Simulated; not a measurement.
# Pd3Dy3Pb3, r2SCAN: a self-consistent calculation at fixed positions

Program: an electronic-structure code (development build), plane waves with its own PAW datasets. The cell is a known structure type with other elements put in, then strained and with its atoms displaced. It was generated, and needn't be a real material.

## Input

Lengths are in Å, energies in eV and positions fractional. Keys for the starting density, mixing and convergence are left out.

```yaml
crystal:
  lattice:
    - [7.593665, 0.056366, 0.082975]
    - [-3.748018, 6.821719, -0.053341]
    - [0.04107, -0.006775, 3.839798]
  atoms:
    - { symbol: Pd, position: [0.293079, 0.667925, 0.060139] }
    - { symbol: Pd, position: [0.656041, 0.32685, 0.994938] }
    - { symbol: Dy, position: [0.61259, 0.001752, 0.455999] }
    - { symbol: Dy, position: [0.37901, 0.385388, 0.463863] }
    - { symbol: Dy, position: [0.002174, 0.592528, 0.493192] }
    - { symbol: Pb, position: [0.267958, 0.026623, 0.942096] }
    - { symbol: Pb, position: [0.757396, 0.792894, 0.022228] }
    - { symbol: Pb, position: [0.029114, 0.248064, 0.974754] }
    - { symbol: Pd, position: [0.993858, 0.015281, 0.444137] }
kpoints:
  mp_grid: { grid: [3, 3, 5], shift: [0.5, 0.5, 0.5] }
magnetization:
  spin_polarized: false
scf:
  occupations: { method: fermi_dirac }
  lower_state_search: standard
hamiltonian:
  pseudopotentials: { kind: paw }
  xc: r2scan
basis:
  ecutwfc: 500
```

## Result

- Free energy: -88564.5025 eV per cell, -9840.5003 eV per atom (its zero depends on the PAW datasets)
- Energy extrapolated to zero smearing: -88564.0248 eV per cell
- Valence electrons: 156
- k-points at the start of the run: 23
- Spin: not polarised

Electrons near each atom are the smooth valence density's integral over a sphere (radii in Å: Pd 1.40, Dy 1.40, Pb 1.40). The spheres may overlap, only waves up to 11 Å⁻¹ are summed, and the values aren't ionic charges.

| Atom | Electrons |
|---|---|
| Pd 1 | 17.40 |
| Pd 2 | 17.33 |
| Dy 3 | 17.91 |
| Dy 4 | 17.91 |
| Dy 5 | 17.88 |
| Pb 6 | 12.27 |
| Pb 7 | 12.33 |
| Pb 8 | 12.40 |
| Pd 9 | 17.84 |

Long-wave Fourier components of the smooth valence density, as its integral over the cell times exp(-iG·r), in electrons:

| h k l | d, Å | Re | Im |
|---|---|---|---|
| 0 1 0 | 6.849 | 5.52 | -6.49 |
| 1 0 0 | 6.682 | 5.33 | -4.62 |
| 1 -1 0 | 6.599 | 0.74 | 4.42 |
| 1 1 0 | 3.938 | 5.69 | 21.5 |
| 1 -2 0 | 3.888 | 21.0 | 23.2 |
| 0 0 1 | 3.839 | -2.17 | -13.8 |
| 2 -1 0 | 3.796 | 11.3 | -3.86 |
| 0 2 0 | 3.425 | 11.8 | -0.81 |
| 0 1 -1 | 3.354 | -10.6 | 0.54 |
| 1 0 1 | 3.354 | -8.60 | 0.62 |
| 1 -1 1 | 3.349 | 0.52 | -5.54 |
| 0 1 1 | 3.344 | -0.19 | -0.49 |
| 2 0 0 | 3.341 | 4.41 | -4.82 |
| 1 0 -1 | 3.304 | -8.47 | -3.42 |

This state isn't known to be the ground state.
